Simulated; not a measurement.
# Fe2Ru2O6, r2SCAN: a self-consistent calculation at fixed positions

Program: an electronic-structure code (development build), plane waves with its own PAW datasets. The cell is a known structure type with other elements put in, at an estimated volume. It was generated, and needn't be a real material.

## Input

Lengths are in Å, energies in eV and positions fractional. Keys for the starting density, mixing and convergence are left out.

```yaml
crystal:
  lattice:
    - [1.643111, 2.845962, 0.0]
    - [-3.286231, 0.0, 0.0]
    - [0.0, 0.0, 10.277986]
  atoms:
    - { symbol: Fe, position: [0.0, 0.0, 0.0] }
    - { symbol: Fe, position: [0.0, 0.0, 0.5] }
    - { symbol: Ru, position: [0.66667, 0.33334, 0.25] }
    - { symbol: Ru, position: [0.33333, 0.66667, 0.75] }
    - { symbol: O, position: [0.0, 0.0, 0.25] }
    - { symbol: O, position: [0.0, 0.0, 0.75] }
    - { symbol: O, position: [0.66667, 0.33334, 0.08707] }
    - { symbol: O, position: [0.33333, 0.66667, 0.58707] }
    - { symbol: O, position: [0.66667, 0.33334, 0.41293] }
    - { symbol: O, position: [0.33334, 0.66667, 0.91293] }
kpoints:
  mp_grid: { grid: [6, 6, 2], shift: [0.0, 0.0, 0.5] }
magnetization:
  spin_polarized: false
scf:
  occupations: { method: fermi_dirac }
  lower_state_search: "off"
hamiltonian:
  pseudopotentials: { kind: paw }
  xc: r2scan
basis:
  ecutwfc: 500
```

## Result

- Free energy: -24149.6933 eV per cell, -2414.9693 eV per atom (its zero depends on the PAW datasets)
- Energy extrapolated to zero smearing: -24149.4325 eV per cell
- Valence electrons: 100
- k-points at the start of the run: 7
- Spin: not polarised

Electrons near each atom are the smooth valence density's integral over a sphere (radii in Å: Fe 1.40, Ru 1.40, O 0.95). The spheres may overlap, only waves up to 11 Å⁻¹ are summed, and the values aren't ionic charges.

| Atom | Electrons |
|---|---|
| Fe 1 | 15.73 |
| Fe 2 | 15.73 |
| Ru 3 | 17.43 |
| Ru 4 | 17.43 |
| O 5 | 5.93 |
| O 6 | 5.93 |
| O 7 | 5.95 |
| O 8 | 5.95 |
| O 9 | 5.95 |
| O 10 | 5.95 |

Long-wave Fourier components of the smooth valence density, as its integral over the cell times exp(-iG·r), in electrons:

| h k l | d, Å | Re | Im |
|---|---|---|---|
| 0 0 2 | 5.139 | 1.01 | 0.00 |
| 0 1 0 | 2.846 | 13.1 | 0.00 |
| 1 0 0 | 2.846 | 13.1 | 0.00 |
| 1 -1 0 | 2.846 | 13.1 | 0.00 |
| 0 1 1 | 2.743 | -22.8 | 0.00 |
| 0 1 -1 | 2.743 | 22.8 | 0.00 |
| 1 0 1 | 2.743 | 22.8 | 0.00 |
| 1 0 -1 | 2.743 | -22.8 | 0.00 |
| 1 -1 1 | 2.743 | -22.8 | 0.00 |
| 1 -1 -1 | 2.743 | 22.8 | 0.00 |
| 0 0 4 | 2.570 | 35.7 | 0.00 |
| 0 1 2 | 2.490 | 16.9 | 0.00 |
| 0 1 -2 | 2.490 | 16.9 | 0.00 |
| 1 0 2 | 2.490 | 16.9 | 0.00 |

This state isn't known to be the ground state.
